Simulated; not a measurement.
# W3Zr3Sn3, a composed functional: a self-consistent calculation at fixed positions

Program: an electronic-structure code (development build), plane waves with its own PAW datasets. The cell is a known structure type with other elements put in, at an estimated volume. It was generated, and needn't be a real material.

## Input

Lengths are in Å, energies in eV and positions fractional. Keys for the starting density, mixing and convergence are left out.

```yaml
crystal:
  lattice:
    - [7.518624, 0.0, 0.0]
    - [-3.759312, 6.511324, 0.0]
    - [0.0, 0.0, 3.760339]
  atoms:
    - { symbol: W, position: [0.0, 0.0, 0.5] }
    - { symbol: Zr, position: [0.602, 0.0, 0.5] }
    - { symbol: Zr, position: [0.398, 0.398, 0.5] }
    - { symbol: Zr, position: [0.0, 0.602, 0.5] }
    - { symbol: Sn, position: [0.265, 0.0, 0.0] }
    - { symbol: Sn, position: [0.735, 0.735, 0.0] }
    - { symbol: Sn, position: [0.0, 0.265, 0.0] }
    - { symbol: W, position: [0.3333, 0.6667, 0.0] }
    - { symbol: W, position: [0.6667, 0.3333, 0.0] }
kpoints:
  mp_grid: { grid: [3, 3, 5], shift: [0.0, 0.0, 0.0] }
magnetization:
  spin_polarized: false
scf:
  occupations: { method: methfessel_paxton, width: 0.2623 }
  lower_state_search: "off"
hamiltonian:
  pseudopotentials: { kind: paw }
  xc: { exchange: r2scan, correlation: pbe }
basis:
  ecutwfc: 500
```

## Result

- Free energy: -61881.1747 eV per cell, -6875.6861 eV per atom (its zero depends on the PAW datasets)
- Energy extrapolated to zero smearing: -61881.1708 eV per cell
- Valence electrons: 120
- k-points at the start of the run: 12
- Spin: not polarised

Electrons near each atom are the smooth valence density's integral over a sphere (radii in Å: W 1.40, Zr 1.40, Sn 1.40). The spheres may overlap, only waves up to 11 Å⁻¹ are summed, and the values aren't ionic charges.

| Atom | Electrons |
|---|---|
| W 1 | 12.64 |
| Zr 2 | 9.99 |
| Zr 3 | 9.99 |
| Zr 4 | 9.99 |
| Sn 5 | 12.53 |
| Sn 6 | 12.53 |
| Sn 7 | 12.53 |
| W 8 | 12.43 |
| W 9 | 12.43 |

Long-wave Fourier components of the smooth valence density, as its integral over the cell times exp(-iG·r), in electrons:

| h k l | d, Å | Re | Im |
|---|---|---|---|
| 0 1 0 | 6.511 | 3.87 | 0.00 |
| 1 0 0 | 6.511 | 3.87 | 0.00 |
| 1 -1 0 | 6.511 | 3.85 | 0.00 |
| 0 0 1 | 3.760 | 15.9 | 0.00 |
| 1 1 0 | 3.759 | 6.50 | -5.11 |
| 2 -1 0 | 3.759 | 6.50 | 5.11 |
| 1 -2 0 | 3.759 | 6.50 | -5.11 |
| 0 1 1 | 3.256 | -5.21 | 0.00 |
| 0 1 -1 | 3.256 | -5.21 | 0.00 |
| 1 0 1 | 3.256 | -5.21 | 0.00 |
| 1 0 -1 | 3.256 | -5.21 | 0.00 |
| 1 -1 1 | 3.256 | -5.21 | 0.00 |
| 1 -1 -1 | 3.256 | -5.21 | 0.00 |
| 0 2 0 | 3.256 | 1.60 | 0.00 |

This state isn't known to be the ground state.
